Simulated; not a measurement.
# Ti2S6, r2SCAN +U: a self-consistent calculation at fixed positions

Program: an electronic-structure code (development build), plane waves with its own PAW datasets. The cell is strained, with displaced atoms. It was generated, and needn't be a real material.

## Input

Lengths are in Å, energies in eV and positions fractional. Keys for the starting density, mixing and convergence are left out.

```yaml
crystal:
  lattice:
    - [4.981841, 0.016494, 0.000552]
    - [0.011264, 3.460472, -0.02266]
    - [-1.166597, -0.062017, 8.963628]
  atoms:
    - { symbol: Ti, position: [0.265079, 0.200561, 0.157954], spin: 1.0 }
    - { symbol: Ti, position: [0.710661, 0.814659, 0.846634], spin: 1.0 }
    - { symbol: S, position: [0.443465, 0.280855, 0.65169], spin: 0.0 }
    - { symbol: S, position: [0.526272, 0.69971, 0.332771], spin: 0.0 }
    - { symbol: S, position: [0.807866, 0.255103, 0.082584], spin: 0.0 }
    - { symbol: S, position: [0.240362, 0.770155, 0.954082], spin: 0.0 }
    - { symbol: S, position: [0.900376, 0.202306, 0.673362], spin: 0.0 }
    - { symbol: S, position: [0.139027, 0.830839, 0.307643], spin: 0.0 }
kpoints:
  mp_grid: { grid: [4, 5, 2], shift: [0.0, 0.5, 0.0] }
magnetization:
  spin_polarized: true
scf:
  occupations: { method: fermi_dirac }
hamiltonian:
  pseudopotentials: { kind: paw }
  xc: r2scan
  hubbard: { projectors: atomic, sites: [{ species: Ti, l: d, u_eff: 3.13 }] }
basis:
  ecutwfc: 500
```

## Result

- Free energy: -10443.0335 eV per cell, -1305.3792 eV per atom (its zero depends on the PAW datasets)
- Energy extrapolated to zero smearing: -10443.0227 eV per cell
- Valence electrons: 60
- k-points at the start of the run: 22
- Spin: collinear, with every site's spin moment under 0.01 μB

Electrons near each atom are the smooth valence density's integral over a sphere (radii in Å: Ti 1.40, S 1.32). The spheres may overlap, only waves up to 11 Å⁻¹ are summed, and the values aren't ionic charges.

| Atom | Electrons |
|---|---|
| Ti 1 | 11.44 |
| Ti 2 | 10.62 |
| S 3 | 5.19 |
| S 4 | 5.55 |
| S 5 | 5.40 |
| S 6 | 5.41 |
| S 7 | 5.27 |
| S 8 | 5.85 |

Long-wave Fourier components of the smooth valence density, as the integral over the cell of the density times exp(-iG·r), in electrons:

| h k l | d, Å | Re | Im |
|---|---|---|---|
| 0 0 1 | 8.963 | 12.1 | -1.92 |
| 1 0 0 | 4.940 | -3.48 | -2.21 |
| 1 0 -1 | 4.583 | 16.9 | 0.79 |
| 0 0 2 | 4.482 | -10.1 | -2.19 |
| 1 0 1 | 4.109 | -13.1 | -0.98 |
| 1 0 -2 | 3.555 | 9.83 | 2.97 |
| 0 1 0 | 3.460 | 6.91 | -0.63 |
| 0 1 -1 | 3.242 | 7.78 | 0.45 |
| 0 1 1 | 3.214 | -1.53 | 1.22 |
| 1 0 2 | 3.125 | -6.91 | -2.12 |
| 0 0 3 | 2.988 | -2.63 | 1.50 |
| 1 1 0 | 2.841 | -4.70 | -2.48 |
| 1 -1 0 | 2.828 | 7.86 | 1.91 |
| 1 1 -1 | 2.776 | -0.19 | 0.51 |

This state isn't known to be the ground state.
